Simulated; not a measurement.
# FeO3Bi, a composed functional: a self-consistent calculation at fixed positions

Program: an electronic-structure code (development build), plane waves with its own PAW datasets. The cell matches entry 1531017 of the Crystallography Open Database, at 1.004 times its volume per atom.

## Input

Lengths are in Å, energies in eV and positions fractional. Keys for the starting density, mixing and convergence are left out.

```yaml
crystal:
  lattice:
    - [3.95711171, 0.0, 0.0]
    - [0.02762569, 3.95701158, 0.0]
    - [0.02762569, 0.02743544, 3.95692146]
  atoms:
    - { symbol: Fe, position: [0.5, 0.5, 0.5], spin: 4.0 }
    - { symbol: O, position: [0.0, 0.5, 0.5] }
    - { symbol: O, position: [0.5, 0.0, 0.5] }
    - { symbol: O, position: [0.5, 0.5, 0.0] }
    - { symbol: Bi, position: [0.0, 0.0, 0.0] }
kpoints:
  mp_grid: { grid: [5, 5, 5], shift: [0, 0, 0] }
magnetization:
  spin_polarized: true
scf:
  occupations: { method: fermi_dirac }
hamiltonian:
  pseudopotentials: { kind: paw }
  xc:
    exchange: hjs_pbesol
    correlation: pbesol
    exx: { coeff: 0.238, omega: 0.23 }
basis:
  ecutwfc: 420
```

## Result

- Free energy: -18424.9372 eV per cell, -3684.9874 eV per atom (its zero depends on the PAW datasets)
- Energy extrapolated to zero smearing: -18424.9364 eV per cell
- Valence electrons: 49
- k-points at the start of the run: 19
- Spin: collinear
- Total spin moment of the cell: about 5.0 μB

Electrons near each atom are the smooth valence density's integral over a sphere (radii in Å: Fe 1.40, O 0.95, Bi 1.40). The spheres may overlap, only waves up to 11 Å⁻¹ are summed, and the values aren't ionic charges. The spin moments are the program's own, from other spheres that don't overlap.

| Atom | Electrons | Spin moment, μB |
|---|---|---|
| Fe 1 | 16.07 | 4.04 |
| O 2 | 5.67 | 0.21 |
| O 3 | 5.67 | 0.21 |
| O 4 | 5.67 | 0.21 |
| Bi 5 | 12.26 | 0.00 |

Long-wave Fourier components of the smooth valence density, as its integral over the cell times exp(-iG·r), in electrons:

| h k l | d, Å | Re | Im |
|---|---|---|---|
| 1 0 0 | 3.957 | -8.04 | 0.00 |
| 0 1 0 | 3.957 | -8.04 | 0.00 |
| 0 0 1 | 3.957 | -8.04 | 0.00 |
| 0 1 1 | 2.808 | 13.6 | 0.00 |
| 1 1 0 | 2.808 | 13.6 | 0.00 |
| 1 0 1 | 2.808 | 13.6 | 0.00 |
| 1 -1 0 | 2.788 | 13.6 | 0.00 |
| 0 1 -1 | 2.788 | 13.6 | 0.00 |
| 1 0 -1 | 2.788 | 13.6 | 0.00 |
| 1 1 1 | 2.300 | 7.05 | 0.00 |
| 1 1 -1 | 2.279 | 6.92 | 0.00 |
| 1 -1 1 | 2.279 | 6.92 | 0.00 |
| 1 -1 -1 | 2.279 | 6.92 | 0.00 |
| 2 0 0 | 1.978 | 21.5 | 0.00 |

This state isn't known to be the ground state.
